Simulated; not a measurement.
# Dy2I3K3, r2SCAN: a self-consistent calculation at fixed positions

Program: an electronic-structure code (development build), plane waves with its own PAW datasets. The cell is a known structure type with other elements put in, at an estimated volume. It was generated, and needn't be a real material.

## Input

Lengths are in Å, energies in eV and positions fractional. Keys for the starting density, mixing and convergence are left out.

```yaml
crystal:
  lattice:
    - [3.352883, 5.807357, 0.0]
    - [-3.352883, 5.807357, 0.0]
    - [0.0, -3.871572, 7.78822]
  atoms:
    - { symbol: Dy, position: [0.7434, 0.7434, 0.2302], spin: 5.0 }
    - { symbol: Dy, position: [0.2566, 0.2566, 0.7698], spin: 5.0 }
    - { symbol: I, position: [0.5, 0.5, 0.0] }
    - { symbol: I, position: [0.0, 0.5, 0.0] }
    - { symbol: I, position: [0.5, 0.0, 0.0] }
    - { symbol: K, position: [0.5, 0.5, 0.5] }
    - { symbol: K, position: [0.0925, 0.0925, 0.2775] }
    - { symbol: K, position: [0.9075, 0.9075, 0.7225] }
kpoints:
  mp_grid: { grid: [3, 3, 3], shift: [0.0, 0.0, 0.0] }
magnetization:
  spin_polarized: true
scf:
  occupations: { method: methfessel_paxton, width: 0.0478 }
hamiltonian:
  pseudopotentials: { kind: paw }
  xc: r2scan
basis:
  ecutwfc: 500
```

## Result

- Free energy: -48448.2361 eV per cell, -6056.0295 eV per atom (its zero depends on the PAW datasets)
- Energy extrapolated to zero smearing: -48448.2353 eV per cell
- Valence electrons: 118
- k-points at the start of the run: 14 (the crystal's symmetry wasn't imposed)
- Spin: collinear
- Total spin moment of the cell: about 9.3 μB

Electrons near each atom are the smooth valence density's integral over a sphere (radii in Å: Dy 1.40, I 1.40, K 1.40). The spheres may overlap, only waves up to 11 Å⁻¹ are summed, and the values aren't ionic charges. The spin moments are the program's own, from other spheres that don't overlap.

| Atom | Electrons | Spin moment, μB |
|---|---|---|
| Dy 1 | 18.17 | 4.42 |
| Dy 2 | 18.17 | 4.40 |
| I 3 | 15.41 | -0.01 |
| I 4 | 15.40 | -0.01 |
| I 5 | 15.40 | -0.01 |
| K 6 | 7.82 | 0.01 |
| K 7 | 7.84 | 0.02 |
| K 8 | 7.84 | 0.02 |

Long-wave Fourier components of the smooth valence density, as its integral over the cell times exp(-iG·r), in electrons:

| h k l | d, Å | Re | Im |
|---|---|---|---|
| 0 0 1 | 7.788 | 40.3 | 0.00 |
| 0 1 0 | 5.636 | -11.0 | 0.00 |
| 1 0 0 | 5.636 | -11.0 | 0.00 |
| 1 1 -1 | 5.636 | -11.0 | 0.00 |
| 0 1 -1 | 5.200 | -34.6 | 0.00 |
| 1 0 -1 | 5.200 | -34.6 | 0.00 |
| 1 1 0 | 5.200 | -34.6 | 0.00 |
| 0 1 1 | 4.118 | 14.9 | 0.00 |
| 1 0 1 | 4.118 | 14.9 | 0.00 |
| 1 1 -2 | 4.118 | 14.9 | 0.00 |
| 0 0 2 | 3.894 | 3.14 | 0.00 |
| 0 1 -2 | 3.641 | -35.0 | 0.01 |
| 1 0 -2 | 3.641 | -35.0 | 0.01 |
| 1 1 1 | 3.641 | -35.0 | 0.00 |

A later search on this cell and these settings reached a state 6.1 meV per atom lower, so the state above isn't the ground state. An open f shell has many self-consistent states, and a run often ends in a higher one.
